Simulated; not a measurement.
# Cu2O4Cs2, PBE +U: a self-consistent calculation at fixed positions

Program: an electronic-structure code (development build), plane waves with its own PAW datasets. The cell is a slab in vacuum. It was generated, and needn't be a real material.

## Input

Lengths are in Å, energies in eV and positions fractional. Keys for the starting density, mixing and convergence are left out.

```yaml
crystal:
  lattice:
    - [6.508741, 0.0, 0.0]
    - [-0.021125, 5.297084, 0.0]
    - [0.0, 0.0, 20.26260798]
  atoms:
    - { symbol: Cu, position: [0.141518, 0.725373, 0.49891516], spin: 1.0 }
    - { symbol: Cu, position: [0.158711, 0.251257, 0.49563992], spin: 1.0 }
    - { symbol: O, position: [0.959094, 0.019473, 0.52440847] }
    - { symbol: O, position: [0.32589, 0.477492, 0.47578805] }
    - { symbol: O, position: [0.329943, 0.016005, 0.47652027] }
    - { symbol: O, position: [0.972697, 0.487043, 0.52051605] }
    - { symbol: Cs, position: [0.606832, 0.731154, 0.5805081] }
    - { symbol: Cs, position: [0.710227, 0.253854, 0.4194919] }
kpoints:
  mp_grid: { grid: [3, 4, 1], shift: [0.0, 0.0, 0.0] }
magnetization:
  spin_polarized: true
scf:
  occupations: { method: fermi_dirac }
  lower_state_search: "off"
hamiltonian:
  pseudopotentials: { kind: paw }
  xc: pbe
  hubbard:
    projectors: all-electron-ortho-atomic
    sites: [{ species: Cu, l: d, u: 7.12, j: 0.55 }]
efield:
  axis: 3
  dipole_correction: true
  amplitude: -0.062
basis:
  ecutwfc: 420
```

## Result

- Free energy: -26854.2987 eV per cell, -3356.7873 eV per atom (its zero depends on the PAW datasets)
- Energy extrapolated to zero smearing: -26854.2899 eV per cell
- Valence electrons: 80
- k-points at the start of the run: 7
- Spin: collinear, with every site's spin moment under 0.01 μB

Electrons near each atom are the smooth valence density's integral over a sphere (radii in Å: Cu 1.40, O 0.95, Cs 1.40). The spheres may overlap, only waves up to 11 Å⁻¹ are summed, and the values aren't ionic charges.

| Atom | Electrons |
|---|---|
| Cu 1 | 19.60 |
| Cu 2 | 20.70 |
| O 3 | 5.52 |
| O 4 | 5.70 |
| O 5 | 5.61 |
| O 6 | 5.68 |
| Cs 7 | 6.69 |
| Cs 8 | 6.70 |

Long-wave Fourier components of the smooth valence density, as its integral over the cell times exp(-iG·r), in electrons:

| h k l | d, Å | Re | Im |
|---|---|---|---|
| 0 0 1 | 20.263 | -76.8 | -0.74 |
| 0 0 2 | 10.131 | 68.3 | 1.45 |
| 0 0 3 | 6.754 | -57.4 | -2.08 |
| 1 0 0 | 6.509 | 19.6 | -25.6 |
| 1 0 1 | 6.197 | -21.7 | 27.2 |
| 1 0 -1 | 6.197 | -19.1 | 26.3 |
| 1 0 2 | 5.476 | 25.1 | -31.1 |
| 1 0 -2 | 5.476 | 19.4 | -28.4 |
| 0 1 0 | 5.297 | -3.56 | -2.73 |
| 0 1 1 | 5.125 | -2.66 | 2.58 |
| 0 1 -1 | 5.125 | 9.54 | 2.76 |
| 0 0 4 | 5.066 | 47.1 | 2.62 |
| 0 1 2 | 4.694 | 6.98 | -2.39 |
| 0 1 -2 | 4.694 | -13.2 | -2.59 |

This state isn't known to be the ground state.
